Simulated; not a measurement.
# B4Co4Si4, PBEsol +U: a self-consistent calculation at fixed positions

Program: an electronic-structure code (development build), plane waves with its own PAW datasets. The cell is a known structure type with other elements put in, then strained and with its atoms displaced. It was generated, and needn't be a real material.

## Input

Lengths are in Å, energies in eV and positions fractional. Keys for the starting density, mixing and convergence are left out.

```yaml
crystal:
  lattice:
    - [5.365764, 0.044929, 0.011194]
    - [0.028291, 3.438115, 0.00707]
    - [0.013102, 0.013141, 6.212857]
  atoms:
    - { symbol: B, position: [0.979049, 0.190913, 0.181411] }
    - { symbol: B, position: [0.534439, 0.756406, 0.65142] }
    - { symbol: B, position: [0.465427, 0.154676, 0.331437] }
    - { symbol: B, position: [0.020834, 0.746227, 0.828367] }
    - { symbol: Co, position: [0.182427, 0.275624, 0.530897] }
    - { symbol: Co, position: [0.307177, 0.768351, 0.01957] }
    - { symbol: Co, position: [0.68708, 0.209999, 0.935911] }
    - { symbol: Co, position: [0.801306, 0.742373, 0.401368] }
    - { symbol: Si, position: [0.767016, 0.292339, 0.603012] }
    - { symbol: Si, position: [0.695656, 0.712511, 0.108162] }
    - { symbol: Si, position: [0.27145, 0.285076, 0.844286] }
    - { symbol: Si, position: [0.233889, 0.796454, 0.375249] }
kpoints:
  mp_grid: { grid: [4, 5, 3], shift: [0.0, 0.0, 0.5] }
magnetization:
  spin_polarized: false
scf:
  occupations: { method: gaussian, width: 0.0174 }
  lower_state_search: "off"
hamiltonian:
  pseudopotentials: { kind: paw }
  xc: pbesol
  hubbard: { projectors: atomic, sites: [{ species: Co, l: d, u_eff: 2.99 }] }
basis:
  ecutwfc: 420
```

## Result

- Free energy: -23452.8787 eV per cell, -1954.4066 eV per atom (its zero depends on the PAW datasets)
- Energy extrapolated to zero smearing: -23452.8782 eV per cell
- Valence electrons: 96
- k-points at the start of the run: 31
- Spin: not polarised

Electrons near each atom are the smooth valence density's integral over a sphere (radii in Å: B 1.15, Co 1.39, Si 1.40). The spheres may overlap, only waves up to 11 Å⁻¹ are summed, and the values aren't ionic charges.

| Atom | Electrons |
|---|---|
| B 1 | 2.59 |
| B 2 | 2.70 |
| B 3 | 2.97 |
| B 4 | 2.73 |
| Co 5 | 18.19 |
| Co 6 | 18.00 |
| Co 7 | 17.85 |
| Co 8 | 18.02 |
| Si 9 | 4.56 |
| Si 10 | 5.16 |
| Si 11 | 4.86 |
| Si 12 | 5.07 |

Eigenvalues of the Hubbard occupation matrices (for one spin):

- Co 5 3d: 0.83 0.86 0.87 0.89 0.90
- Co 6 3d: 0.82 0.86 0.87 0.88 0.90
- Co 7 3d: 0.83 0.86 0.86 0.87 0.90
- Co 8 3d: 0.80 0.87 0.88 0.90 0.90

Long-wave Fourier components of the smooth valence density, as its integral over the cell times exp(-iG·r), in electrons:

| h k l | d, Å | Re | Im |
|---|---|---|---|
| 0 0 1 | 6.213 | 0.91 | -1.80 |
| 1 0 0 | 5.365 | -0.78 | 0.22 |
| 1 0 1 | 4.069 | -13.3 | -2.02 |
| 1 0 -1 | 4.052 | -20.5 | 3.56 |
| 0 1 0 | 3.438 | 2.97 | 0.90 |
| 0 0 2 | 3.106 | 35.0 | 13.6 |
| 0 1 1 | 3.013 | 21.2 | 2.85 |
| 0 1 -1 | 3.003 | -8.55 | 4.02 |
| 1 1 0 | 2.917 | -3.45 | 0.94 |
| 1 -1 0 | 2.873 | -2.45 | 3.21 |
| 1 0 2 | 2.693 | -23.8 | -9.27 |
| 1 0 -2 | 2.683 | 20.1 | -8.72 |
| 2 0 0 | 2.683 | -33.9 | -2.69 |
| 1 1 1 | 2.646 | 37.0 | 8.92 |

This state isn't known to be the ground state.
